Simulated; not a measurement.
# O6CoNiSr2, PBE +U: a self-consistent calculation at fixed positions

Program: an electronic-structure code (development build), plane waves with its own PAW datasets. The cell is a known structure type with other elements put in, then strained and with its atoms displaced. It was generated, and needn't be a real material.

## Input

Lengths are in Å, energies in eV and positions fractional. Keys for the starting density, mixing and convergence are left out.

```yaml
crystal:
  lattice:
    - [0.008939, 5.589814, 0.004482]
    - [5.585925, 0.008939, 0.010944]
    - [2.78961, 2.796174, -3.992101]
  atoms:
    - { symbol: O, position: [0.215738, 0.295991, 0.006011] }
    - { symbol: O, position: [0.266505, 0.761165, 0.015527] }
    - { symbol: O, position: [0.733314, 0.697658, 0.013315] }
    - { symbol: O, position: [0.713103, 0.236149, 0.990496] }
    - { symbol: Co, position: [0.98145, 0.005957, 0.99274], spin: 3.0 }
    - { symbol: Ni, position: [0.472295, 0.476628, 0.005144], spin: 2.0 }
    - { symbol: Sr, position: [0.742224, 0.264429, 0.49947] }
    - { symbol: Sr, position: [0.253118, 0.765635, 0.536389] }
    - { symbol: O, position: [0.248822, 0.213401, 0.495729] }
    - { symbol: O, position: [0.746549, 0.717534, 0.538494] }
kpoints:
  mp_grid: { grid: [4, 4, 5], shift: [0.0, 0.0, 0.0] }
magnetization:
  spin_polarized: true
scf:
  occupations: { method: tetrahedron }
  lower_state_search: full
hamiltonian:
  pseudopotentials: { kind: paw }
  xc: pbe
  hubbard:
    projectors: all-electron-ortho-atomic
    sites:
      - { species: Co, l: d, u_eff: 2.82 }
      - { species: Ni, l: d, u_eff: 1.99 }
    double_counting: amf
basis:
  ecutwfc: 420
```

## Result

- Free energy: -21459.6093 eV per cell, -2145.9609 eV per atom (its zero depends on the PAW datasets)
- Valence electrons: 91
- k-points at the start of the run: 42
- Spin: collinear
- Total spin moment of the cell: about -1.0 μB

Electrons near each atom are the smooth valence density's integral over a sphere (radii in Å: O 0.95, Co 1.39, Ni 1.38, Sr 1.40). The spheres may overlap, only waves up to 11 Å⁻¹ are summed, and the values aren't ionic charges. The spin moments are the program's own, from other spheres that don't overlap.

| Atom | Electrons | Spin moment, μB |
|---|---|---|
| O 1 | 5.66 | -0.16 |
| O 2 | 5.54 | -0.23 |
| O 3 | 5.54 | -0.31 |
| O 4 | 5.61 | -0.19 |
| Co 5 | 16.45 | 0.17 |
| Ni 6 | 18.77 | 0.15 |
| Sr 7 | 8.03 | 0.00 |
| Sr 8 | 8.09 | 0.00 |
| O 9 | 5.60 | -0.09 |
| O 10 | 5.55 | -0.23 |

Long-wave Fourier components of the smooth valence density, as its integral over the cell times exp(-iG·r), in electrons:

| h k l | d, Å | Re | Im |
|---|---|---|---|
| 0 1 0 | 4.588 | -3.09 | -2.85 |
| 1 0 0 | 4.585 | -2.62 | -1.07 |
| 1 0 1 | 4.579 | -2.17 | 0.07 |
| 0 1 1 | 4.572 | -5.42 | -1.37 |
| 0 0 1 | 4.000 | 26.9 | 1.83 |
| 1 1 1 | 3.958 | 25.9 | 8.88 |
| 1 -1 0 | 3.945 | 25.6 | -0.10 |
| 1 1 0 | 2.819 | 24.5 | 1.48 |
| 1 -1 1 | 2.811 | 24.4 | 5.24 |
| 1 1 2 | 2.808 | 23.3 | 2.49 |
| 1 -1 -1 | 2.806 | 24.0 | 5.74 |
| 2 0 1 | 2.795 | 24.5 | 2.89 |
| 0 2 1 | 2.793 | 25.0 | 3.36 |
| 0 1 -1 | 2.410 | -1.60 | -2.96 |

This state isn't known to be the ground state.
